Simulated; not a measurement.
# F6H8, PBE: a self-consistent calculation at fixed positions

Program: an electronic-structure code (development build), plane waves with its own PAW datasets. The cell is a known structure type with other elements put in, then strained and with its atoms displaced. It was generated, and needn't be a real material.

## Input

Lengths are in Å, energies in eV and positions fractional. Keys for the starting density, mixing and convergence are left out.

```yaml
crystal:
  lattice:
    - [6.045929, 0.003793, -0.006657]
    - [-3.01968, 5.216733, 0.00905]
    - [-0.003799, 0.003771, 3.441408]
  atoms:
    - { symbol: F, position: [0.395585, 0.309467, 0.229896] }
    - { symbol: F, position: [0.088804, 0.400193, 0.761005] }
    - { symbol: F, position: [0.696186, 0.073036, 0.257314] }
    - { symbol: F, position: [0.610205, 0.704168, 0.757465] }
    - { symbol: F, position: [0.907222, 0.589801, 0.247346] }
    - { symbol: F, position: [0.328248, 0.904885, 0.72394] }
    - { symbol: H, position: [0.325534, 0.663635, 0.238224] }
    - { symbol: H, position: [0.666386, 0.335081, 0.748213] }
    - { symbol: H, position: [0.278469, 0.138045, 0.243629] }
    - { symbol: H, position: [0.127034, 0.280742, 0.760097] }
    - { symbol: H, position: [0.855773, 0.146441, 0.251933] }
    - { symbol: H, position: [0.73306, 0.859814, 0.771229] }
    - { symbol: H, position: [0.881823, 0.711025, 0.257833] }
    - { symbol: H, position: [0.131271, 0.861875, 0.748132] }
kpoints:
  mp_grid: { grid: [4, 4, 5], shift: [0.5, 0.0, 0.5] }
magnetization:
  spin_polarized: false
scf:
  occupations: { method: fermi_dirac }
  lower_state_search: "off"
hamiltonian:
  pseudopotentials: { kind: paw }
  xc: pbe
basis:
  ecutwfc: 420
```

## Result

- Free energy: -4967.1782 eV per cell, -354.7984 eV per atom (its zero depends on the PAW datasets)
- Energy extrapolated to zero smearing: -4967.0976 eV per cell
- Valence electrons: 50
- k-points at the start of the run: 40
- Spin: not polarised

Electrons near each atom are the smooth valence density's integral over a sphere (radii in Å: F 0.96, H 0.66). The spheres may overlap, only waves up to 11 Å⁻¹ are summed, and the values aren't ionic charges.

| Atom | Electrons |
|---|---|
| F 1 | 6.82 |
| F 2 | 6.87 |
| F 3 | 6.90 |
| F 4 | 6.87 |
| F 5 | 6.90 |
| F 6 | 6.67 |
| H 7 | 0.41 |
| H 8 | 0.42 |
| H 9 | 1.20 |
| H 10 | 1.43 |
| H 11 | 1.54 |
| H 12 | 1.44 |
| H 13 | 1.62 |
| H 14 | 0.74 |

Long-wave Fourier components of the smooth valence density, as its integral over the cell times exp(-iG·r), in electrons:

| h k l | d, Å | Re | Im |
|---|---|---|---|
| 1 0 0 | 5.234 | -3.66 | 0.75 |
| 1 -1 0 | 5.229 | -4.10 | 1.76 |
| 0 1 0 | 5.219 | -3.28 | 0.58 |
| 0 0 1 | 3.441 | 0.41 | -0.05 |
| 2 -1 0 | 3.023 | -11.0 | 0.38 |
| 1 1 0 | 3.017 | -13.0 | -0.13 |
| 1 -2 0 | 3.014 | -9.88 | 2.56 |
| 1 -1 -1 | 2.879 | 10.5 | 0.98 |
| 1 0 -1 | 2.877 | -8.14 | 0.66 |
| 0 1 1 | 2.876 | -10.5 | -0.73 |
| 1 0 1 | 2.874 | 8.36 | -0.45 |
| 1 -1 1 | 2.871 | -7.36 | -0.18 |
| 0 1 -1 | 2.870 | 7.35 | -1.09 |
| 2 0 0 | 2.617 | -1.98 | 1.02 |

This state isn't known to be the ground state.
